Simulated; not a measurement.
# BiCsF6, PBE0: a self-consistent calculation at fixed positions

Program: an electronic-structure code (development build), plane waves with its own PAW datasets. The cell is a known structure type with other elements put in, at an estimated volume. It was generated, and needn't be a real material.

## Input

Lengths are in Å, energies in eV and positions fractional. Keys for the starting density, mixing and convergence are left out.

```yaml
crystal:
  lattice:
    - [3.842217, 2.218302, 2.62027]
    - [-3.842217, 2.218302, 2.62027]
    - [0.0, -4.436615, 2.62027]
  atoms:
    - { symbol: Bi, position: [0.0, 0.0, 0.0] }
    - { symbol: Cs, position: [0.5, 0.5, 0.5] }
    - { symbol: F, position: [0.716, 0.789, 0.103] }
    - { symbol: F, position: [0.103, 0.716, 0.789] }
    - { symbol: F, position: [0.789, 0.103, 0.716] }
    - { symbol: F, position: [0.284, 0.211, 0.897] }
    - { symbol: F, position: [0.897, 0.284, 0.211] }
    - { symbol: F, position: [0.211, 0.897, 0.284] }
kpoints:
  mp_grid: { grid: [2, 2, 2], shift: [0, 0, 0] }
magnetization:
  spin_polarized: false
scf:
  occupations: { method: fermi_dirac }
hamiltonian:
  pseudopotentials: { kind: paw }
  xc: pbe0
basis:
  ecutwfc: 420
```

## Result

The hybrid ran on the mesh above. Its free energy and density were then corrected to a 4×4×4 mesh, by adding the change that a PBE run showed between the two meshes.

- Free energy: -22920.9846 eV per cell, -2865.1231 eV per atom (its zero depends on the PAW datasets)
- Valence electrons: 66
- k-points at the start of the run: 4
- Spin: not polarised

Electrons near each atom are the smooth valence density's integral over a sphere (radii in Å: Bi 1.40, Cs 1.40, F 0.96). The spheres may overlap, only waves up to 11 Å⁻¹ are summed, and the values aren't ionic charges.

| Atom | Electrons |
|---|---|
| Bi 1 | 14.28 |
| Cs 2 | 6.71 |
| F 3 | 6.81 |
| F 4 | 6.81 |
| F 5 | 6.81 |
| F 6 | 6.81 |
| F 7 | 6.81 |
| F 8 | 6.81 |

Long-wave Fourier components of the smooth valence density, as its integral over the cell times exp(-iG·r), in electrons:

| h k l | d, Å | Re | Im |
|---|---|---|---|
| 0 0 1 | 5.079 | 16.1 | 0.00 |
| 0 1 0 | 5.079 | 16.1 | 0.00 |
| 1 0 0 | 5.079 | 16.1 | 0.00 |
| 0 1 -1 | 3.842 | 10.8 | 0.00 |
| 1 0 -1 | 3.842 | 10.8 | 0.00 |
| 1 -1 0 | 3.842 | 10.8 | 0.00 |
| 1 0 1 | 3.384 | 14.7 | 0.00 |
| 1 1 0 | 3.384 | 14.7 | 0.00 |
| 0 1 1 | 3.384 | 14.7 | 0.00 |
| 1 1 -1 | 3.064 | 11.6 | 0.00 |
| 1 -1 1 | 3.064 | 11.6 | 0.00 |
| 1 -1 -1 | 3.064 | 11.6 | 0.00 |
| 1 1 1 | 2.620 | -19.1 | 0.00 |
| 0 0 2 | 2.540 | -6.66 | 0.00 |

This state isn't known to be the ground state.
